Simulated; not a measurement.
# Rh4B4, r2SCAN: a self-consistent calculation at fixed positions

Program: an electronic-structure code (development build), plane waves with its own PAW datasets. The cell is a known structure type with other elements put in, at an estimated volume. It was generated, and needn't be a real material.

## Input

Lengths are in Å, energies in eV and positions fractional. Keys for the starting density, mixing and convergence are left out.

```yaml
crystal:
  lattice:
    - [4.137323, 0.0, 0.0]
    - [0.0, 5.494423, 0.0]
    - [0.0, 0.0, 3.182637]
  atoms:
    - { symbol: Rh, position: [0.125, 0.18, 0.25] }
    - { symbol: Rh, position: [0.875, 0.82, 0.75] }
    - { symbol: Rh, position: [0.625, 0.32, 0.75] }
    - { symbol: Rh, position: [0.375, 0.68, 0.25] }
    - { symbol: B, position: [0.64, 0.037, 0.25] }
    - { symbol: B, position: [0.36, 0.963, 0.75] }
    - { symbol: B, position: [0.14, 0.463, 0.75] }
    - { symbol: B, position: [0.86, 0.537, 0.25] }
kpoints:
  mp_grid: { grid: [4, 4, 6], shift: [0.0, 0.5, 0.5] }
magnetization:
  spin_polarized: false
scf:
  occupations: { method: fermi_dirac, width: 0.0281 }
  lower_state_search: "off"
hamiltonian:
  pseudopotentials: { kind: paw }
  xc: r2scan
basis:
  ecutwfc: 500
```

## Result

- Free energy: -26289.6336 eV per cell, -3286.2042 eV per atom (its zero depends on the PAW datasets)
- Energy extrapolated to zero smearing: -26289.6314 eV per cell
- Valence electrons: 80
- k-points at the start of the run: 18
- Spin: not polarised

Electrons near each atom are the smooth valence density's integral over a sphere (radii in Å: Rh 1.40, B 1.15). The spheres may overlap, only waves up to 11 Å⁻¹ are summed, and the values aren't ionic charges.

| Atom | Electrons |
|---|---|
| Rh 1 | 17.01 |
| Rh 2 | 17.01 |
| Rh 3 | 17.01 |
| Rh 4 | 17.01 |
| B 5 | 3.25 |
| B 6 | 3.25 |
| B 7 | 3.25 |
| B 8 | 3.25 |

Long-wave Fourier components of the smooth valence density, as the integral over the cell of the density times exp(-iG·r), in electrons:

| h k l | d, Å | Re | Im |
|---|---|---|---|
| 1 1 0 | 3.305 | 10.1 | 0.00 |
| 1 -1 0 | 3.305 | 10.1 | 0.00 |
| 0 2 0 | 2.747 | -21.2 | 0.00 |
| 1 0 1 | 2.523 | -22.6 | 0.00 |
| 1 0 -1 | 2.523 | 22.6 | 0.00 |
| 1 1 1 | 2.292 | -20.3 | 0.00 |
| 1 1 -1 | 2.292 | 20.3 | 0.00 |
| 1 -1 1 | 2.292 | 20.3 | 0.00 |
| 1 -1 -1 | 2.292 | -20.3 | 0.00 |
| 1 2 0 | 2.289 | -16.6 | 0.00 |
| 1 -2 0 | 2.289 | 16.6 | 0.00 |
| 0 2 1 | 2.080 | -22.8 | 0.00 |
| 0 2 -1 | 2.080 | 22.8 | 0.00 |
| 2 0 0 | 2.069 | -0.55 | 0.00 |

This state isn't known to be the ground state.
